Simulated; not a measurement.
# Y2B4P4, r2SCAN: a self-consistent calculation at fixed positions

Program: an electronic-structure code (development build), plane waves with its own PAW datasets. The cell is a known structure type with other elements put in, at an estimated volume. It was generated, and needn't be a real material.

## Input

Lengths are in Å, energies in eV and positions fractional. Keys for the starting density, mixing and convergence are left out.

```yaml
crystal:
  lattice:
    - [6.027757, 0.0, 0.0]
    - [0.0, 6.027757, 0.0]
    - [0.0, 0.0, 3.99048]
  atoms:
    - { symbol: "Y", position: [0.0, 0.0, 0.0] }
    - { symbol: "Y", position: [0.5, 0.5, 0.0] }
    - { symbol: B, position: [0.3626, 0.8626, 0.5] }
    - { symbol: B, position: [0.1374, 0.3626, 0.5] }
    - { symbol: B, position: [0.6374, 0.1374, 0.5] }
    - { symbol: B, position: [0.8626, 0.6374, 0.5] }
    - { symbol: P, position: [0.162, 0.662, 0.5] }
    - { symbol: P, position: [0.338, 0.162, 0.5] }
    - { symbol: P, position: [0.838, 0.338, 0.5] }
    - { symbol: P, position: [0.662, 0.838, 0.5] }
kpoints:
  mp_grid: { grid: [3, 3, 5], shift: [0.5, 0.5, 0.5] }
magnetization:
  spin_polarized: false
scf:
  occupations: { method: fermi_dirac, width: 0.0575 }
  lower_state_search: "off"
hamiltonian:
  pseudopotentials: { kind: paw }
  xc: r2scan
basis:
  ecutwfc: 500
```

## Result

- Free energy: -11381.2878 eV per cell, -1138.1288 eV per atom (its zero depends on the PAW datasets)
- Energy extrapolated to zero smearing: -11381.2584 eV per cell
- Valence electrons: 54
- k-points at the start of the run: 9
- Spin: not polarised

Electrons near each atom are the smooth valence density's integral over a sphere (radii in Å: Y 1.40, B 1.15, P 1.39). The spheres may overlap, only waves up to 11 Å⁻¹ are summed, and the values aren't ionic charges.

| Atom | Electrons |
|---|---|
| Y 1 | 8.85 |
| Y 2 | 8.85 |
| B 3 | 3.68 |
| B 4 | 3.68 |
| B 5 | 3.68 |
| B 6 | 3.68 |
| P 7 | 5.71 |
| P 8 | 5.71 |
| P 9 | 5.71 |
| P 10 | 5.71 |

Long-wave Fourier components of the smooth valence density, as its integral over the cell times exp(-iG·r), in electrons:

| h k l | d, Å | Re | Im |
|---|---|---|---|
| 1 1 0 | 4.262 | 7.41 | 0.00 |
| 1 -1 0 | 4.262 | 7.41 | 0.00 |
| 0 0 1 | 3.990 | -5.35 | 0.00 |
| 0 2 0 | 3.014 | 6.33 | 0.00 |
| 2 0 0 | 3.014 | 6.33 | 0.00 |
| 1 1 1 | 2.913 | 14.2 | 0.00 |
| 1 1 -1 | 2.913 | 14.2 | 0.00 |
| 1 -1 1 | 2.913 | 14.2 | 0.00 |
| 1 -1 -1 | 2.913 | 14.2 | 0.00 |
| 1 2 0 | 2.696 | -0.49 | 0.00 |
| 1 -2 0 | 2.696 | 0.49 | 0.00 |
| 2 1 0 | 2.696 | 0.49 | 0.00 |
| 2 -1 0 | 2.696 | -0.49 | 0.00 |
| 0 2 1 | 2.405 | 10.2 | 0.00 |

This state isn't known to be the ground state.
